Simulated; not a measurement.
# PbNbPtCu2Ag2S2, r2SCAN: a self-consistent calculation at fixed positions

Program: an electronic-structure code (development build), plane waves with its own PAW datasets. The cell is a stack of two films. It was generated, and needn't be a real material.

## Input

Lengths are in Å, energies in eV and positions fractional. Keys for the starting density, mixing and convergence are left out.

```yaml
crystal:
  lattice:
    - [4.15342, 0.000201, -0.009989]
    - [-0.000324, -6.736694, -0.011471]
    - [-0.015245, 0.010885, 6.361723]
  atoms:
    - { symbol: Pb, position: [0.335697, 0.393903, 0.16001], spin: 0.0 }
    - { symbol: Nb, position: [0.322676, 0.878372, 0.158948], spin: 1.0 }
    - { symbol: Pt, position: [0.871009, 0.125875, 0.155301], spin: 0.0 }
    - { symbol: Cu, position: [0.535838, 0.410462, 0.766247], spin: 1.0 }
    - { symbol: Cu, position: [0.011371, 0.068107, 0.606803], spin: 1.0 }
    - { symbol: Ag, position: [0.554264, 0.776771, 0.83731], spin: 0.0 }
    - { symbol: Ag, position: [0.026278, 0.683946, 0.528286], spin: 0.0 }
    - { symbol: S, position: [0.557327, 0.070565, 0.584947], spin: 0.0 }
    - { symbol: S, position: [0.001219, 0.386207, 0.721282], spin: 0.0 }
kpoints:
  mp_grid: { grid: [4, 3, 3], shift: [0.5, 0.5, 0.0] }
magnetization:
  spin_polarized: true
scf:
  occupations: { method: fermi_dirac }
hamiltonian:
  pseudopotentials: { kind: paw }
  xc: r2scan
basis:
  ecutwfc: 500
```

## Result

- Free energy: -59298.6394 eV per cell, -6588.7377 eV per atom (its zero depends on the PAW datasets)
- Energy extrapolated to zero smearing: -59298.5520 eV per cell
- Valence electrons: 133
- k-points at the start of the run: 18
- Spin: collinear
- Total spin moment of the cell: about 1.3 μB

Electrons near each atom are the smooth valence density's integral over a sphere (radii in Å: Pb 1.40, Nb 1.40, Pt 1.40, Cu 1.40, Ag 1.40, S 1.32). The spheres may overlap, only waves up to 11 Å⁻¹ are summed, and the values aren't ionic charges. The spin moments are the program's own, from other spheres that don't overlap.

| Atom | Electrons | Spin moment, μB |
|---|---|---|
| Pb 1 | 12.07 | 0.02 |
| Nb 2 | 11.22 | 0.64 |
| Pt 3 | 17.06 | -0.01 |
| Cu 4 | 19.11 | 0.01 |
| Cu 5 | 19.23 | 0.01 |
| Ag 6 | 18.28 | 0.04 |
| Ag 7 | 18.14 | 0.01 |
| S 8 | 5.79 | 0.00 |
| S 9 | 5.82 | 0.01 |

Long-wave Fourier components of the smooth valence density, as its integral over the cell times exp(-iG·r), in electrons:

| h k l | d, Å | Re | Im |
|---|---|---|---|
| 0 1 0 | 6.737 | 7.76 | -0.76 |
| 0 0 1 | 6.362 | -3.91 | 21.3 |
| 0 1 -1 | 4.633 | 3.86 | 6.88 |
| 0 1 1 | 4.617 | -10.7 | -17.1 |
| 1 0 0 | 4.153 | 1.94 | -0.02 |
| 1 -1 0 | 3.536 | 14.8 | 11.3 |
| 1 1 0 | 3.535 | 27.0 | 0.63 |
| 1 0 -1 | 3.486 | -19.8 | 15.2 |
| 1 0 1 | 3.470 | -42.9 | -10.7 |
| 0 2 0 | 3.368 | -0.77 | 0.83 |
| 0 0 2 | 3.181 | -16.7 | -32.2 |
| 1 1 -1 | 3.098 | -8.76 | -15.8 |
| 1 -1 -1 | 3.093 | -4.83 | 2.80 |
| 1 -1 1 | 3.087 | 7.49 | 34.2 |

This state isn't known to be the ground state.
